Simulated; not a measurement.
# Ag2Mg2As2, PBEsol: a self-consistent calculation at fixed positions

Program: an electronic-structure code (development build), plane waves with its own PAW datasets. The cell is strained, with displaced atoms. It was generated, and needn't be a real material.

## Input

Lengths are in Å, energies in eV and positions fractional. Keys for the starting density, mixing and convergence are left out.

```yaml
crystal:
  lattice:
    - [-2.974088, 6.357507, 3.208054]
    - [3.097006, 0.109602, 3.111768]
    - [3.159041, 3.247447, 0.047566]
  atoms:
    - { symbol: Ag, position: [0.134721, 0.369068, 0.252659] }
    - { symbol: Ag, position: [0.682061, 0.799364, 0.242631] }
    - { symbol: Mg, position: [0.012593, 0.063011, 0.952777] }
    - { symbol: Mg, position: [0.510203, 0.441378, 0.047583] }
    - { symbol: As, position: [0.28503, 0.811971, 0.420539] }
    - { symbol: As, position: [0.728469, 0.218841, 0.483281] }
kpoints:
  mp_grid: { grid: [3, 5, 5], shift: [0.5, 0.5, 0.0] }
magnetization:
  spin_polarized: false
scf:
  occupations: { method: fermi_dirac, width: 0.0431 }
  lower_state_search: "off"
hamiltonian:
  pseudopotentials: { kind: paw }
  xc: pbesol
basis:
  ecutwfc: 420
```

## Result

- Free energy: -28494.9542 eV per cell, -4749.1590 eV per atom (its zero depends on the PAW datasets)
- Energy extrapolated to zero smearing: -28494.9507 eV per cell
- Valence electrons: 88
- k-points at the start of the run: 38
- Spin: not polarised

Electrons near each atom are the smooth valence density's integral over a sphere (radii in Å: Ag 1.40, Mg 1.40, As 1.40). The spheres may overlap, only waves up to 11 Å⁻¹ are summed, and the values aren't ionic charges.

| Atom | Electrons |
|---|---|
| Ag 1 | 18.20 |
| Ag 2 | 18.39 |
| Mg 3 | 8.98 |
| Mg 4 | 8.92 |
| As 5 | 14.01 |
| As 6 | 14.21 |

Long-wave Fourier components of the smooth valence density, as the integral over the cell of the density times exp(-iG·r), in electrons:

| h k l | d, Å | Re | Im |
|---|---|---|---|
| 1 0 0 | 7.207 | -0.52 | 2.86 |
| 1 0 1 | 3.831 | 1.78 | 1.51 |
| 0 1 1 | 3.793 | 1.35 | 4.54 |
| 0 1 0 | 3.714 | 1.10 | -3.22 |
| 1 1 1 | 3.698 | -8.16 | 23.6 |
| 0 0 1 | 3.625 | -6.09 | -35.0 |
| 2 0 0 | 3.604 | -16.9 | -25.0 |
| 1 -1 0 | 3.531 | 3.75 | 21.3 |
| 2 0 1 | 3.183 | 10.6 | 12.4 |
| 1 1 0 | 3.111 | 5.56 | -4.84 |
| 1 -1 -1 | 3.095 | 13.0 | 5.18 |
| 2 1 1 | 2.946 | 7.71 | 0.62 |
| 1 0 -1 | 2.857 | 4.03 | -2.88 |
| 2 -1 0 | 2.813 | 0.63 | 16.7 |

This state isn't known to be the ground state.
